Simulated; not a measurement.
# MnGe2Ir6, PBE with spin-orbit coupling: a self-consistent calculation at fixed positions

Program: an electronic-structure code (development build), plane waves with its own PAW datasets. The cell is a known structure type with other elements put in, at an estimated volume. It was generated, and needn't be a real material.

## Input

Lengths are in Å, energies in eV and positions fractional. Keys for the starting density, mixing and convergence are left out.

```yaml
crystal:
  lattice:
    - [5.540707, 0.0, 0.0]
    - [-2.770348, 4.79839, 0.0]
    - [0.0, 0.0, 4.962073]
  atoms:
    - { symbol: Mn, position: [0.0, 0.0, 0.0] }
    - { symbol: Ge, position: [0.33333, 0.66667, 0.5] }
    - { symbol: Ge, position: [0.66667, 0.33333, 0.5] }
    - { symbol: Ir, position: [0.3565, 0.0, 0.2677] }
    - { symbol: Ir, position: [0.0, 0.3565, 0.2677] }
    - { symbol: Ir, position: [0.6435, 0.6435, 0.2677] }
    - { symbol: Ir, position: [0.0, 0.6435, 0.7323] }
    - { symbol: Ir, position: [0.6435, 0.0, 0.7323] }
    - { symbol: Ir, position: [0.3565, 0.3565, 0.7323] }
kpoints:
  mp_grid: { grid: [4, 4, 4], shift: [0.0, 0.0, 0.5] }
magnetization:
  noncollinear: true
  spin_orbit: true
scf:
  occupations: { method: fermi_dirac }
hamiltonian:
  pseudopotentials: { kind: paw_fr }
  xc: pbe
basis:
  ecutwfc: 420
```

## Result

- Free energy: -84274.5503 eV per cell, -9363.8389 eV per atom (its zero depends on the PAW datasets)
- Energy extrapolated to zero smearing: -84274.3714 eV per cell
- Valence electrons: 145
- k-points at the start of the run: 10
- Spin: spinor wavefunctions, with every site's spin moment under 0.01 μB

Electrons near each atom are the smooth valence density's integral over a sphere (radii in Å: Mn 1.40, Ge 1.40, Ir 1.40). The spheres may overlap, only waves up to 11 Å⁻¹ are summed, and the values aren't ionic charges.

| Atom | Electrons |
|---|---|
| Mn 1 | 15.41 |
| Ge 2 | 16.35 |
| Ge 3 | 16.35 |
| Ir 4 | 16.46 |
| Ir 5 | 16.46 |
| Ir 6 | 16.46 |
| Ir 7 | 16.46 |
| Ir 8 | 16.46 |
| Ir 9 | 16.46 |

Long-wave Fourier components of the smooth valence density, as its integral over the cell times exp(-iG·r), in electrons:

| h k l | d, Å | Re | Im |
|---|---|---|---|
| 0 0 1 | 4.962 | -20.3 | 0.00 |
| 1 -1 0 | 4.798 | -5.61 | 0.00 |
| 0 1 0 | 4.798 | -5.61 | 0.00 |
| 1 0 0 | 4.798 | -5.61 | 0.00 |
| 1 0 1 | 3.449 | 22.3 | 0.00 |
| 1 0 -1 | 3.449 | 22.3 | 0.00 |
| 1 -1 1 | 3.449 | 22.3 | 0.00 |
| 1 -1 -1 | 3.449 | 22.3 | 0.00 |
| 0 1 1 | 3.449 | 22.3 | 0.00 |
| 0 1 -1 | 3.449 | 22.3 | 0.00 |
| 2 -1 0 | 2.770 | 1.51 | 0.00 |
| 1 1 0 | 2.770 | 1.51 | 0.00 |
| 1 -2 0 | 2.770 | 1.51 | 0.00 |
| 0 0 2 | 2.481 | -20.5 | 0.00 |

A later search on this cell and these settings reached a state 53 meV per atom lower, so the state above isn't the ground state.
